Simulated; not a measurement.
# Au2Mg, r2SCAN: a self-consistent calculation at fixed positions

Program: an electronic-structure code (development build), plane waves with its own PAW datasets. The cell is a crystal's, with a point defect. It was generated, and needn't be a real material.

## Input

Lengths are in Å, energies in eV and positions fractional. Keys for the starting density, mixing and convergence are left out.

```yaml
crystal:
  lattice:
    - [3.35447, -0.000537, -3.287438]
    - [-0.002688, 3.325219, -0.002151]
    - [3.278329, -0.004839, 3.211298]
  atoms:
    - { symbol: Au, position: [0.991992, 0.499991, 0.516314] }
    - { symbol: Au, position: [0.497119, 0.492222, 0.007876] }
    - { symbol: Mg, position: [0.504447, 0.022884, 0.483673] }
kpoints:
  mp_grid: { grid: [4, 5, 4], shift: [0.5, 0.5, 0.0] }
magnetization:
  spin_polarized: false
scf:
  occupations: { method: fermi_dirac }
  lower_state_search: "off"
hamiltonian:
  pseudopotentials: { kind: paw }
  xc: r2scan
basis:
  ecutwfc: 500
```

## Result

- Free energy: -28253.6567 eV per cell, -9417.8856 eV per atom (its zero depends on the PAW datasets)
- Energy extrapolated to zero smearing: -28253.6405 eV per cell
- Valence electrons: 48
- k-points at the start of the run: 40
- Spin: not polarised

Electrons near each atom are the smooth valence density's integral over a sphere (radii in Å: Au 1.40, Mg 1.40). The spheres may overlap, only waves up to 11 Å⁻¹ are summed, and the values aren't ionic charges.

| Atom | Electrons |
|---|---|
| Au 1 | 17.72 |
| Au 2 | 17.75 |
| Mg 3 | 8.93 |

Long-wave Fourier components of the smooth valence density, as the integral over the cell of the density times exp(-iG·r), in electrons:

| h k l | d, Å | Re | Im |
|---|---|---|---|
| 1 0 0 | 4.696 | -8.26 | 0.74 |
| 0 0 1 | 4.588 | -8.08 | -0.07 |
| 0 1 0 | 3.325 | -18.3 | -1.71 |
| 1 0 1 | 3.316 | -18.1 | 1.62 |
| 1 0 -1 | 3.249 | -17.6 | -3.74 |
| 1 -1 0 | 2.714 | -6.63 | -1.66 |
| 1 1 0 | 2.713 | -6.59 | 1.34 |
| 0 1 -1 | 2.695 | -6.45 | 1.68 |
| 0 1 1 | 2.690 | -6.70 | -0.78 |
| 1 -1 1 | 2.350 | 24.1 | 0.17 |
| 2 0 0 | 2.348 | 24.3 | 0.88 |
| 1 1 1 | 2.346 | 24.2 | -0.74 |
| 1 1 -1 | 2.325 | 23.6 | 0.69 |
| 1 -1 -1 | 2.322 | 23.9 | 1.59 |

This state isn't known to be the ground state.
